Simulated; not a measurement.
# Si4Ni4Pr2, BLYP: a self-consistent calculation at fixed positions

Program: an electronic-structure code (development build), plane waves with its own PAW datasets. The cell matches entry 1526935 of the Crystallography Open Database, at 0.986 times its volume per atom.

## Input

Lengths are in Å, energies in eV and positions fractional. Keys for the starting density, mixing and convergence are left out.

```yaml
crystal:
  lattice:
    - [0.0, 4.02836615, 0.0]
    - [2.01418307, -2.01418307, 4.79083921]
    - [-4.02836615, 0.0, 9.58167841]
  atoms:
    - { symbol: Si, position: [0.1854, 0.3708, 0.1854] }
    - { symbol: Si, position: [0.6854, 0.3708, 0.6854] }
    - { symbol: Si, position: [0.3146, 0.6292, 0.3146] }
    - { symbol: Si, position: [0.8146, 0.6292, 0.8146] }
    - { symbol: Ni, position: [0.375, 0.75, 0.875], spin: 2.0 }
    - { symbol: Ni, position: [0.875, 0.75, 0.375], spin: 2.0 }
    - { symbol: Ni, position: [0.125, 0.25, 0.625], spin: 2.0 }
    - { symbol: Ni, position: [0.625, 0.25, 0.125], spin: 2.0 }
    - { symbol: Pr, position: [0.0, 0.0, 0.0], spin: 2.0 }
    - { symbol: Pr, position: [0.5, 0.0, 0.5], spin: 2.0 }
kpoints:
  mp_grid: { grid: [5, 5, 3], shift: [0.0, 0.5, 0.0] }
magnetization:
  spin_polarized: true
scf:
  occupations: { method: fermi_dirac }
hamiltonian:
  pseudopotentials: { kind: paw }
  xc: blyp
basis:
  ecutwfc: 420
```

## Result

- Free energy: -39865.8434 eV per cell, -3986.5843 eV per atom (its zero depends on the PAW datasets)
- Energy extrapolated to zero smearing: -39865.6087 eV per cell
- Valence electrons: 114
- k-points at the start of the run: 24
- Spin: collinear
- Total spin moment of the cell: about 4.1 μB

Electrons near each atom are the smooth valence density's integral over a sphere (radii in Å: Si 1.40, Ni 1.38, Pr 1.40). The spheres may overlap, only waves up to 11 Å⁻¹ are summed, and the values aren't ionic charges. The spin moments are the program's own, from other spheres that don't overlap.

| Atom | Electrons | Spin moment, μB |
|---|---|---|
| Si 1 | 3.73 | -0.01 |
| Si 2 | 3.73 | -0.01 |
| Si 3 | 3.73 | -0.01 |
| Si 4 | 3.73 | -0.01 |
| Ni 5 | 17.95 | -0.01 |
| Ni 6 | 17.95 | -0.01 |
| Ni 7 | 17.95 | -0.01 |
| Ni 8 | 17.95 | -0.01 |
| Pr 9 | 10.52 | 1.96 |
| Pr 10 | 10.52 | 1.96 |

Long-wave Fourier components of the smooth valence density, as its integral over the cell times exp(-iG·r), in electrons:

| h k l | d, Å | Re | Im |
|---|---|---|---|
| 0 1 2 | 4.791 | -46.4 | 0.00 |
| 1 0 1 | 3.713 | 9.64 | 0.00 |
| 1 -1 -1 | 3.713 | 9.64 | 0.00 |
| 0 1 0 | 3.713 | 9.64 | 0.00 |
| 0 0 2 | 3.713 | 9.64 | 0.00 |
| 1 -1 1 | 2.849 | -39.1 | 0.00 |
| 1 0 -1 | 2.849 | -39.1 | 0.00 |
| 1 -2 -3 | 2.503 | 10.1 | 0.00 |
| 1 1 3 | 2.503 | 10.1 | 0.00 |
| 0 2 2 | 2.503 | 10.1 | 0.00 |
| 0 1 4 | 2.503 | 10.1 | 0.00 |
| 1 -2 -1 | 2.448 | 56.5 | 0.00 |
| 1 1 1 | 2.448 | 56.5 | 0.00 |
| 1 0 3 | 2.448 | 56.5 | 0.00 |

This state isn't known to be the ground state. An open f shell has many self-consistent states, and a run often ends in a higher one.
